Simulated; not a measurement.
# Se6Si2Tl2, RPBE: a self-consistent calculation at fixed positions

Program: an electronic-structure code (development build), plane waves with its own PAW datasets. The cell is a known structure type with other elements put in, then strained and with its atoms displaced. It was generated, and needn't be a real material.

## Input

Lengths are in Å, energies in eV and positions fractional. Keys for the starting density, mixing and convergence are left out.

```yaml
crystal:
  lattice:
    - [-2.846352, -0.006966, 6.376119]
    - [6.320719, 0.00646, 0.068397]
    - [1.743526, 6.159783, 3.218506]
  atoms:
    - { symbol: Se, position: [0.082688, 0.120798, 0.860978] }
    - { symbol: Se, position: [0.965664, 0.487488, 0.134636] }
    - { symbol: Si, position: [0.721536, 0.797067, 0.043259] }
    - { symbol: Si, position: [0.765829, 0.338997, 0.958085] }
    - { symbol: Se, position: [0.512457, 0.95524, 0.119055] }
    - { symbol: Se, position: [0.624271, 0.582777, 0.897655] }
    - { symbol: Se, position: [0.701871, 0.567921, 0.331293] }
    - { symbol: Se, position: [0.034386, 0.415798, 0.656909] }
    - { symbol: Tl, position: [0.106637, 0.077596, 0.350066] }
    - { symbol: Tl, position: [0.459662, 0.932827, 0.638424] }
kpoints:
  mp_grid: { grid: [3, 4, 3], shift: [0.0, 0.5, 0.5] }
magnetization:
  spin_polarized: false
scf:
  occupations: { method: fermi_dirac }
  lower_state_search: "off"
hamiltonian:
  pseudopotentials: { kind: paw }
  xc: rpbe
basis:
  ecutwfc: 420
```

## Result

- Free energy: -57044.4030 eV per cell, -5704.4403 eV per atom (its zero depends on the PAW datasets)
- Energy extrapolated to zero smearing: -57044.3193 eV per cell
- Valence electrons: 130
- k-points at the start of the run: 18
- Spin: not polarised

Electrons near each atom are the smooth valence density's integral over a sphere (radii in Å: Se 1.40, Si 1.40, Tl 1.40). The spheres may overlap, only waves up to 11 Å⁻¹ are summed, and the values aren't ionic charges.

| Atom | Electrons |
|---|---|
| Se 1 | 15.29 |
| Se 2 | 15.24 |
| Si 3 | 4.91 |
| Si 4 | 4.40 |
| Se 5 | 15.53 |
| Se 6 | 15.59 |
| Se 7 | 15.32 |
| Se 8 | 15.29 |
| Tl 9 | 11.16 |
| Tl 10 | 11.16 |

Long-wave Fourier components of the smooth valence density, as its integral over the cell times exp(-iG·r), in electrons:

| h k l | d, Å | Re | Im |
|---|---|---|---|
| 0 0 1 | 6.160 | 18.0 | -1.95 |
| 1 0 0 | 5.687 | 9.48 | 13.7 |
| 1 0 1 | 5.681 | 8.18 | 15.7 |
| 1 -1 0 | 5.531 | -0.82 | 1.67 |
| 0 1 1 | 5.250 | 8.15 | 5.01 |
| 0 1 0 | 5.245 | -9.19 | -1.44 |
| 1 -1 -1 | 4.120 | 18.4 | -3.02 |
| 1 -1 1 | 4.111 | -13.8 | 5.75 |
| 1 1 1 | 3.639 | -0.23 | 0.24 |
| 1 0 -1 | 3.459 | -16.2 | 3.88 |
| 1 0 2 | 3.455 | -17.8 | 4.87 |
| 0 1 2 | 3.354 | 6.67 | 2.02 |
| 0 1 -1 | 3.349 | -8.76 | 0.52 |
| 2 -1 0 | 3.318 | 16.3 | 12.1 |

This state isn't known to be the ground state.
